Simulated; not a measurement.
# Tl8Pr4, a composed functional: a self-consistent calculation at fixed positions

Program: an electronic-structure code (development build), plane waves with its own PAW datasets. The cell is a known structure type with other elements put in, at an estimated volume. It was generated, and needn't be a real material.

## Input

Lengths are in Å, energies in eV and positions fractional. Keys for the starting density, mixing and convergence are left out.

```yaml
crystal:
  lattice:
    - [-6.008617, 0.0, 0.0]
    - [3.004308, 0.0, 10.155004]
    - [3.004308, 5.375333, 0.0]
  atoms:
    - { symbol: Tl, position: [0.04615, 0.0923, 0.25] }
    - { symbol: Tl, position: [0.20385, 0.4077, 0.25] }
    - { symbol: Tl, position: [0.95385, 0.9077, 0.75] }
    - { symbol: Tl, position: [0.79615, 0.5923, 0.75] }
    - { symbol: Tl, position: [0.4571, 0.25, 0.9142] }
    - { symbol: Tl, position: [0.7929, 0.25, 0.5858] }
    - { symbol: Tl, position: [0.5429, 0.75, 0.0858] }
    - { symbol: Tl, position: [0.2071, 0.75, 0.4142] }
    - { symbol: Pr, position: [0.49898, 0.99796, 0.25] }
    - { symbol: Pr, position: [0.75102, 0.50204, 0.25] }
    - { symbol: Pr, position: [0.50102, 0.00204, 0.75] }
    - { symbol: Pr, position: [0.24898, 0.49796, 0.75] }
kpoints:
  mp_grid: { grid: [4, 2, 4], shift: [0.0, 0.5, 0.5] }
magnetization:
  spin_polarized: false
scf:
  occupations: { method: fermi_dirac }
  lower_state_search: "off"
hamiltonian:
  pseudopotentials: { kind: paw }
  xc: { exchange: pbe, correlation: lda }
basis:
  ecutwfc: 420
```

## Result

- Free energy: -120323.0936 eV per cell, -10026.9245 eV per atom (its zero depends on the PAW datasets)
- Energy extrapolated to zero smearing: -120322.3351 eV per cell
- Valence electrons: 156
- k-points at the start of the run: 10
- Spin: not polarised

Electrons near each atom are the smooth valence density's integral over a sphere (radii in Å: Tl 1.40, Pr 1.40). The spheres may overlap, only waves up to 11 Å⁻¹ are summed, and the values aren't ionic charges.

| Atom | Electrons |
|---|---|
| Tl 1 | 11.40 |
| Tl 2 | 11.40 |
| Tl 3 | 11.40 |
| Tl 4 | 11.40 |
| Tl 5 | 11.45 |
| Tl 6 | 11.44 |
| Tl 7 | 11.45 |
| Tl 8 | 11.44 |
| Pr 9 | 10.71 |
| Pr 10 | 10.71 |
| Pr 11 | 10.71 |
| Pr 12 | 10.71 |

Long-wave Fourier components of the smooth valence density, as its integral over the cell times exp(-iG·r), in electrons:

| h k l | d, Å | Re | Im |
|---|---|---|---|
| 1 0 0 | 5.078 | -7.58 | 0.00 |
| 1 -1 0 | 5.078 | -7.58 | 0.00 |
| 1 -1 -1 | 5.078 | 7.58 | 0.00 |
| 1 0 -1 | 5.078 | -7.58 | 0.00 |
| 0 2 0 | 5.077 | 13.1 | 0.00 |
| 0 1 1 | 4.751 | -0.88 | 0.00 |
| 0 1 -1 | 4.751 | 0.88 | 0.00 |
| 1 1 0 | 4.146 | -6.05 | 0.00 |
| 1 1 -1 | 4.146 | 6.05 | 0.00 |
| 1 -2 0 | 4.146 | -6.05 | 0.00 |
| 1 -2 -1 | 4.146 | -6.05 | 0.00 |
| 1 2 0 | 3.212 | 14.9 | 0.00 |
| 1 2 -1 | 3.212 | 14.9 | 0.00 |
| 1 -3 0 | 3.212 | 14.9 | 0.00 |

This state isn't known to be the ground state.
